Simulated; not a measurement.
# RbLi2, PBE: a self-consistent calculation at fixed positions

Program: an electronic-structure code (development build), plane waves with its own PAW datasets. The cell is a crystal's, with a point defect. It was generated, and needn't be a real material.

## Input

Lengths are in Å, energies in eV and positions fractional. Keys for the starting density, mixing and convergence are left out.

```yaml
crystal:
  lattice:
    - [0.004204, 3.483536, 3.491361]
    - [3.465364, 0.00578, 3.489785]
    - [3.464211, 3.480807, 0.006934]
  atoms:
    - { symbol: Rb, position: [0.739491, 0.762994, 0.7478] }
    - { symbol: Li, position: [0.484807, 0.513635, 0.506242] }
    - { symbol: Li, position: [0.235, 0.25953, 0.24168] }
kpoints:
  mp_grid: { grid: [5, 5, 5], shift: [0.5, 0.0, 0.0] }
magnetization:
  spin_polarized: false
scf:
  occupations: { method: fermi_dirac, width: 0.0288 }
  lower_state_search: "off"
hamiltonian:
  pseudopotentials: { kind: paw }
  xc: pbe
basis:
  ecutwfc: 420
```

## Result

- Free energy: -3674.8281 eV per cell, -1224.9427 eV per atom (its zero depends on the PAW datasets)
- Energy extrapolated to zero smearing: -3674.8240 eV per cell
- Valence electrons: 15
- k-points at the start of the run: 63
- Spin: not polarised

Electrons near each atom are the smooth valence density's integral over a sphere (radii in Å: Rb 1.40, Li 1.40). The spheres may overlap, only waves up to 11 Å⁻¹ are summed, and the values aren't ionic charges.

| Atom | Electrons |
|---|---|
| Rb 1 | 7.50 |
| Li 2 | 2.54 |
| Li 3 | 2.52 |

Long-wave Fourier components of the smooth valence density, as its integral over the cell times exp(-iG·r), in electrons:

| h k l | d, Å | Re | Im |
|---|---|---|---|
| 1 1 1 | 4.021 | -2.27 | -3.36 |
| 1 0 0 | 4.014 | -2.23 | 3.21 |
| 0 1 0 | 4.012 | -1.74 | 3.58 |
| 0 0 1 | 4.010 | -2.04 | 3.50 |
| 1 1 0 | 3.487 | -4.89 | 0.03 |
| 1 0 1 | 3.479 | -4.85 | -0.56 |
| 0 1 1 | 3.463 | -4.87 | 0.10 |
| 2 1 1 | 2.466 | 6.30 | 0.60 |
| 0 1 -1 | 2.460 | 6.29 | -0.55 |
| 1 2 1 | 2.459 | 6.30 | -0.40 |
| 1 1 2 | 2.455 | 6.29 | 0.15 |
| 1 0 -1 | 2.455 | 6.28 | 0.44 |
| 1 -1 0 | 2.453 | 6.21 | 0.99 |
| 2 2 1 | 2.103 | -1.29 | 0.68 |

This state isn't known to be the ground state.
